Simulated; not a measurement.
# K2Yb2Si2Se8, a composed functional: a self-consistent calculation at fixed positions

Program: an electronic-structure code (development build), plane waves with its own PAW datasets. The cell is a known structure type with other elements put in, then strained and with its atoms displaced. It was generated, and needn't be a real material.

## Input

Lengths are in Å, energies in eV and positions fractional. Keys for the starting density, mixing and convergence are left out.

```yaml
crystal:
  lattice:
    - [6.674562, -0.028415, -0.013043]
    - [-0.0295, 6.911544, 0.019494]
    - [-2.828997, 0.036195, 8.645844]
  atoms:
    - { symbol: K, position: [0.28179, 0.181754, 0.058089] }
    - { symbol: K, position: [0.730243, 0.685848, 0.927369] }
    - { symbol: Yb, position: [0.229942, 0.161388, 0.551825] }
    - { symbol: Yb, position: [0.770509, 0.665371, 0.44921] }
    - { symbol: Si, position: [0.230063, 0.69671, 0.322517] }
    - { symbol: Si, position: [0.777829, 0.211193, 0.678875] }
    - { symbol: Se, position: [0.009275, 0.460889, 0.300762] }
    - { symbol: Se, position: [0.987213, 0.9471, 0.70887] }
    - { symbol: Se, position: [0.980441, 0.936375, 0.285475] }
    - { symbol: Se, position: [0.031441, 0.446458, 0.718531] }
    - { symbol: Se, position: [0.585196, 0.212897, 0.82383] }
    - { symbol: Se, position: [0.429664, 0.698063, 0.16959] }
    - { symbol: Se, position: [0.421082, 0.759078, 0.571667] }
    - { symbol: Se, position: [0.576289, 0.24412, 0.426404] }
kpoints:
  mp_grid: { grid: [3, 3, 2], shift: [0.5, 0.5, 0.5] }
magnetization:
  spin_polarized: false
scf:
  occupations: { method: fermi_dirac }
  lower_state_search: "off"
hamiltonian:
  pseudopotentials: { kind: paw }
  xc: { exchange: b88, correlation: pbe }
basis:
  ecutwfc: 420
```

## Result

- Free energy: -75876.5501 eV per cell, -5419.7536 eV per atom (its zero depends on the PAW datasets)
- Energy extrapolated to zero smearing: -75876.2900 eV per cell
- Valence electrons: 202
- k-points at the start of the run: 9
- Spin: not polarised

Electrons near each atom are the smooth valence density's integral over a sphere (radii in Å: K 1.40, Yb 1.40, Si 1.40, Se 1.40). The spheres may overlap, only waves up to 11 Å⁻¹ are summed, and the values aren't ionic charges.

| Atom | Electrons |
|---|---|
| K 1 | 7.80 |
| K 2 | 7.80 |
| Yb 3 | 21.93 |
| Yb 4 | 21.94 |
| Si 5 | 3.94 |
| Si 6 | 3.95 |
| Se 7 | 15.23 |
| Se 8 | 15.14 |
| Se 9 | 15.11 |
| Se 10 | 15.11 |
| Se 11 | 15.26 |
| Se 12 | 15.17 |
| Se 13 | 15.13 |
| Se 14 | 15.11 |

Long-wave Fourier components of the smooth valence density, as its integral over the cell times exp(-iG·r), in electrons:

| h k l | d, Å | Re | Im |
|---|---|---|---|
| 0 0 1 | 8.640 | -59.0 | 1.31 |
| 0 1 0 | 6.911 | -0.24 | 2.00 |
| 1 0 0 | 6.340 | 10.3 | 0.31 |
| 1 0 -1 | 6.102 | -9.81 | -0.42 |
| 0 1 1 | 5.412 | 23.0 | 12.4 |
| 0 1 -1 | 5.382 | -25.6 | -13.5 |
| 1 -1 0 | 4.687 | 18.3 | -17.7 |
| 1 1 0 | 4.657 | -19.4 | -13.2 |
| 1 -1 -1 | 4.597 | -16.6 | 19.3 |
| 1 1 -1 | 4.552 | 21.1 | 17.5 |
| 1 0 1 | 4.486 | -9.64 | 1.24 |
| 0 0 2 | 4.320 | -7.61 | 2.14 |
| 1 0 -2 | 4.240 | 5.27 | -4.24 |
| 1 -1 1 | 3.765 | -7.20 | 9.98 |

This state isn't known to be the ground state.
